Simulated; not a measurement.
# Sr2CuO4, r2SCAN: a self-consistent calculation at fixed positions

Program: an electronic-structure code (development build), plane waves with its own PAW datasets. The cell is a known structure type with other elements put in, at an estimated volume. It was generated, and needn't be a real material.

## Input

Lengths are in Å, energies in eV and positions fractional. Keys for the starting density, mixing and convergence are left out.

```yaml
crystal:
  lattice:
    - [0.0, 3.8776282, 0.0]
    - [3.8776282, 0.0, 0.0]
    - [1.93881359, 1.93881359, -6.36531819]
  atoms:
    - { symbol: Sr, position: [0.35438, 0.35438, 0.29124] }
    - { symbol: Sr, position: [0.64562, 0.64562, 0.70876] }
    - { symbol: Cu, position: [0.0, 0.0, 0.0] }
    - { symbol: O, position: [0.5, 0.0, 0.0] }
    - { symbol: O, position: [0.0, 0.5, 0.0] }
    - { symbol: O, position: [0.15778, 0.15778, 0.68444] }
    - { symbol: O, position: [0.84222, 0.84222, 0.31556] }
kpoints:
  mp_grid: { grid: [5, 5, 3], shift: [0.0, 0.0, 0.5] }
magnetization:
  spin_polarized: false
scf:
  occupations: { method: fermi_dirac }
  lower_state_search: "off"
hamiltonian:
  pseudopotentials: { kind: paw }
  xc: r2scan
basis:
  ecutwfc: 500
```

## Result

- Free energy: -16019.3616 eV per cell, -2288.4802 eV per atom (its zero depends on the PAW datasets)
- Energy extrapolated to zero smearing: -16019.3232 eV per cell
- Valence electrons: 63
- k-points at the start of the run: 24
- Spin: not polarised

Electrons near each atom are the smooth valence density's integral over a sphere (radii in Å: Sr 1.40, Cu 1.40, O 0.95). The spheres may overlap, only waves up to 11 Å⁻¹ are summed, and the values aren't ionic charges.

| Atom | Electrons |
|---|---|
| Sr 1 | 8.04 |
| Sr 2 | 8.04 |
| Cu 3 | 19.40 |
| O 4 | 5.65 |
| O 5 | 5.65 |
| O 6 | 5.59 |
| O 7 | 5.59 |

Long-wave Fourier components of the smooth valence density, as its integral over the cell times exp(-iG·r), in electrons:

| h k l | d, Å | Re | Im |
|---|---|---|---|
| 0 0 1 | 6.365 | 20.3 | 0.00 |
| 0 1 0 | 3.709 | 14.0 | 0.00 |
| 0 1 1 | 3.709 | 14.0 | 0.00 |
| 1 0 0 | 3.709 | 14.0 | 0.00 |
| 1 0 1 | 3.709 | 14.0 | 0.00 |
| 0 0 2 | 3.183 | 8.81 | 0.00 |
| 0 1 2 | 2.862 | 13.4 | 0.00 |
| 1 0 2 | 2.862 | 13.4 | 0.00 |
| 0 1 -1 | 2.862 | 13.4 | 0.00 |
| 1 0 -1 | 2.862 | 13.4 | 0.00 |
| 1 1 1 | 2.742 | 22.0 | 0.00 |
| 1 -1 0 | 2.742 | 22.0 | 0.00 |
| 1 1 0 | 2.518 | 0.15 | 0.00 |
| 1 1 2 | 2.518 | 0.15 | 0.00 |

This state isn't known to be the ground state.
